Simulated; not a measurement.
# TlClEr2Pd6, PBE: a self-consistent calculation at fixed positions

Program: an electronic-structure code (development build), plane waves with its own PAW datasets. The cell is a stack of two films. It was generated, and needn't be a real material.

## Input

Lengths are in Å, energies in eV and positions fractional. Keys for the starting density, mixing and convergence are left out.

```yaml
crystal:
  lattice:
    - [3.968647, -0.109583, -0.081759]
    - [0.109583, -3.916158, -0.034735]
    - [-0.263219, 0.111826, 12.862839]
  atoms:
    - { symbol: Tl, position: [0.382226, 0.274852, 0.066892] }
    - { symbol: Cl, position: [0.924763, 0.769068, 0.226938] }
    - { symbol: Er, position: [0.209871, 0.600381, 0.385086] }
    - { symbol: Er, position: [0.231794, 0.598272, 0.722528] }
    - { symbol: Pd, position: [0.705614, 0.064151, 0.390781] }
    - { symbol: Pd, position: [0.723748, 0.114854, 0.715467] }
    - { symbol: Pd, position: [0.689997, 0.645991, 0.546499] }
    - { symbol: Pd, position: [0.706632, 0.630683, 0.88107] }
    - { symbol: Pd, position: [0.219772, 0.152898, 0.554007] }
    - { symbol: Pd, position: [0.208345, 0.128826, 0.896631] }
kpoints:
  mp_grid: { grid: [5, 5, 2], shift: [0.0, 0.0, 0.0] }
magnetization:
  spin_polarized: false
scf:
  occupations: { method: fermi_dirac }
  lower_state_search: "off"
hamiltonian:
  pseudopotentials: { kind: paw }
  xc: pbe
basis:
  ecutwfc: 420
```

## Result

- Free energy: -78537.0726 eV per cell, -7853.7073 eV per atom (its zero depends on the PAW datasets)
- Energy extrapolated to zero smearing: -78536.4282 eV per cell
- Valence electrons: 172
- k-points at the start of the run: 26
- Spin: not polarised

Electrons near each atom are the smooth valence density's integral over a sphere (radii in Å: Tl 1.40, Cl 1.28, Er 1.40, Pd 1.40). The spheres may overlap, only waves up to 11 Å⁻¹ are summed, and the values aren't ionic charges.

| Atom | Electrons |
|---|---|
| Tl 1 | 11.34 |
| Cl 2 | 6.29 |
| Er 3 | 20.31 |
| Er 4 | 20.23 |
| Pd 5 | 17.43 |
| Pd 6 | 17.38 |
| Pd 7 | 17.40 |
| Pd 8 | 17.26 |
| Pd 9 | 17.39 |
| Pd 10 | 17.44 |

Long-wave Fourier components of the smooth valence density, as its integral over the cell times exp(-iG·r), in electrons:

| h k l | d, Å | Re | Im |
|---|---|---|---|
| 0 0 1 | 12.853 | -31.2 | 34.7 |
| 0 0 2 | 6.427 | 5.90 | 24.7 |
| 0 0 3 | 4.285 | 3.45 | -10.1 |
| 1 0 0 | 3.962 | -4.87 | -10.6 |
| 0 1 0 | 3.911 | -5.36 | 0.88 |
| 1 0 -1 | 3.830 | -3.07 | -0.33 |
| 0 1 -1 | 3.759 | -2.62 | -7.43 |
| 1 0 1 | 3.744 | -2.35 | -6.50 |
| 0 1 1 | 3.725 | 3.86 | -13.0 |
| 1 0 -2 | 3.435 | -6.77 | -8.69 |
| 0 1 -2 | 3.365 | 14.4 | -10.7 |
| 0 1 2 | 3.318 | -6.87 | -11.5 |
| 1 0 2 | 3.313 | -10.5 | 1.02 |
| 0 0 4 | 3.213 | -19.2 | 7.43 |

This state isn't known to be the ground state.
